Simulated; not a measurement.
# ZrK2B2O6, a composed functional: a self-consistent calculation at fixed positions

Program: an electronic-structure code (development build), plane waves with its own PAW datasets. The cell is strained, with displaced atoms. It was generated, and needn't be a real material.

## Input

Lengths are in Å, energies in eV and positions fractional. Keys for the starting density, mixing and convergence are left out.

```yaml
crystal:
  lattice:
    - [2.632579, 4.489142, 0.050016]
    - [-2.610738, 4.476532, -0.084404]
    - [0.141294, -3.010503, 5.794884]
  atoms:
    - { symbol: Zr, position: [0.02319, 0.011486, 0.019761] }
    - { symbol: K, position: [0.248098, 0.254883, 0.657352] }
    - { symbol: K, position: [0.787323, 0.787006, 0.356041] }
    - { symbol: B, position: [0.401694, 0.384412, 0.191005] }
    - { symbol: B, position: [0.595738, 0.593674, 0.810435] }
    - { symbol: O, position: [0.255401, 0.236549, 0.234191] }
    - { symbol: O, position: [0.721986, 0.218309, 0.205878] }
    - { symbol: O, position: [0.237652, 0.704261, 0.216378] }
    - { symbol: O, position: [0.265113, 0.762177, 0.772815] }
    - { symbol: O, position: [0.727127, 0.743791, 0.785015] }
    - { symbol: O, position: [0.772288, 0.273791, 0.805757] }
kpoints:
  mp_grid: { grid: [4, 4, 3], shift: [0.0, 0.0, 0.0] }
magnetization:
  spin_polarized: false
scf:
  occupations: { method: fermi_dirac }
  lower_state_search: "off"
hamiltonian:
  pseudopotentials: { kind: paw }
  xc: { exchange: { pbe: 0.83, rpw86: 0.17 }, correlation: pbe }
basis:
  ecutwfc: 420
```

## Result

- Free energy: -11007.1177 eV per cell, -1000.6471 eV per atom (its zero depends on the PAW datasets)
- Energy extrapolated to zero smearing: -11007.1177 eV per cell
- Valence electrons: 72
- k-points at the start of the run: 26
- Spin: not polarised

Electrons near each atom are the smooth valence density's integral over a sphere (radii in Å: Zr 1.40, K 1.40, B 1.15, O 0.95). The spheres may overlap, only waves up to 11 Å⁻¹ are summed, and the values aren't ionic charges.

| Atom | Electrons |
|---|---|
| Zr 1 | 10.96 |
| K 2 | 7.95 |
| K 3 | 7.91 |
| B 4 | 4.57 |
| B 5 | 4.86 |
| O 6 | 5.93 |
| O 7 | 5.90 |
| O 8 | 5.87 |
| O 9 | 5.86 |
| O 10 | 5.89 |
| O 11 | 5.88 |

Long-wave Fourier components of the smooth valence density, as the integral over the cell of the density times exp(-iG·r), in electrons:

| h k l | d, Å | Re | Im |
|---|---|---|---|
| 0 0 1 | 5.778 | 9.59 | -0.84 |
| 1 0 0 | 4.429 | 5.50 | -1.47 |
| 1 1 -1 | 4.348 | 6.74 | -2.43 |
| 0 1 0 | 4.317 | 5.92 | -0.89 |
| 0 1 -1 | 4.084 | 8.19 | 1.22 |
| 1 1 0 | 3.969 | 6.04 | 1.50 |
| 1 0 -1 | 3.951 | 7.33 | 2.48 |
| 1 0 1 | 3.197 | 2.47 | -0.97 |
| 1 1 -2 | 3.128 | -0.25 | -0.10 |
| 0 1 1 | 3.053 | 1.92 | -3.76 |
| 0 0 2 | 2.889 | -23.2 | -0.13 |
| 0 1 -2 | 2.815 | 18.3 | 0.40 |
| 1 1 1 | 2.732 | 21.6 | -3.15 |
| 1 0 -2 | 2.701 | 20.0 | 1.57 |

This state isn't known to be the ground state.
